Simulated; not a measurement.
# Sc4As8, r2SCAN: a self-consistent calculation at fixed positions

Program: an electronic-structure code (development build), plane waves with its own PAW datasets. The cell is a known structure type with other elements put in, at an estimated volume. It was generated, and needn't be a real material.

## Input

Lengths are in Å, energies in eV and positions fractional. Keys for the starting density, mixing and convergence are left out.

```yaml
crystal:
  lattice:
    - [0.0, 4.044735, 0.0]
    - [4.044735, 0.0, 0.0]
    - [2.022367, 2.022367, -14.829262]
  atoms:
    - { symbol: Sc, position: [0.4516, 0.2016, 0.5968] }
    - { symbol: Sc, position: [0.2016, 0.4516, 0.0968] }
    - { symbol: Sc, position: [0.5484, 0.7984, 0.4032] }
    - { symbol: Sc, position: [0.7984, 0.5484, 0.9032] }
    - { symbol: As, position: [0.2832, 0.0332, 0.9336] }
    - { symbol: As, position: [0.0332, 0.2832, 0.4336] }
    - { symbol: As, position: [0.7168, 0.9668, 0.0664] }
    - { symbol: As, position: [0.9668, 0.7168, 0.5664] }
    - { symbol: As, position: [0.625, 0.375, 0.25] }
    - { symbol: As, position: [0.375, 0.625, 0.75] }
    - { symbol: As, position: [0.875, 0.125, 0.75] }
    - { symbol: As, position: [0.125, 0.875, 0.25] }
kpoints:
  mp_grid: { grid: [5, 5, 2], shift: [0.0, 0.0, 0.5] }
magnetization:
  spin_polarized: false
scf:
  occupations: { method: gaussian, width: 0.1066 }
  lower_state_search: "off"
hamiltonian:
  pseudopotentials: { kind: paw }
  xc: r2scan
basis:
  ecutwfc: 500
```

## Result

- Free energy: -47487.8393 eV per cell, -3957.3199 eV per atom (its zero depends on the PAW datasets)
- Energy extrapolated to zero smearing: -47487.8282 eV per cell
- Valence electrons: 164
- k-points at the start of the run: 15
- Spin: not polarised

Electrons near each atom are the smooth valence density's integral over a sphere (radii in Å: Sc 1.40, As 1.40). The spheres may overlap, only waves up to 11 Å⁻¹ are summed, and the values aren't ionic charges.

| Atom | Electrons |
|---|---|
| Sc 1 | 9.40 |
| Sc 2 | 9.40 |
| Sc 3 | 9.40 |
| Sc 4 | 9.40 |
| As 5 | 14.03 |
| As 6 | 14.03 |
| As 7 | 14.03 |
| As 8 | 14.03 |
| As 9 | 13.92 |
| As 10 | 13.92 |
| As 11 | 13.91 |
| As 12 | 13.91 |

Long-wave Fourier components of the smooth valence density, as its integral over the cell times exp(-iG·r), in electrons:

| h k l | d, Å | Re | Im |
|---|---|---|---|
| 0 0 2 | 7.415 | -4.76 | 0.00 |
| 0 1 0 | 4.008 | 8.06 | 0.00 |
| 0 1 1 | 4.008 | 8.06 | 0.00 |
| 1 0 0 | 4.008 | 8.06 | 0.00 |
| 1 0 1 | 4.008 | -8.06 | 0.00 |
| 0 1 2 | 3.744 | 11.2 | 0.00 |
| 1 0 2 | 3.744 | 11.2 | 0.00 |
| 0 1 -1 | 3.744 | 11.2 | 0.00 |
| 1 0 -1 | 3.744 | -11.2 | 0.00 |
| 0 0 4 | 3.707 | 18.5 | 0.00 |
| 0 1 3 | 3.342 | 5.19 | 0.00 |
| 1 0 3 | 3.342 | -5.19 | 0.00 |
| 0 1 -2 | 3.342 | 5.19 | 0.00 |
| 1 0 -2 | 3.342 | 5.19 | 0.00 |

This state isn't known to be the ground state.
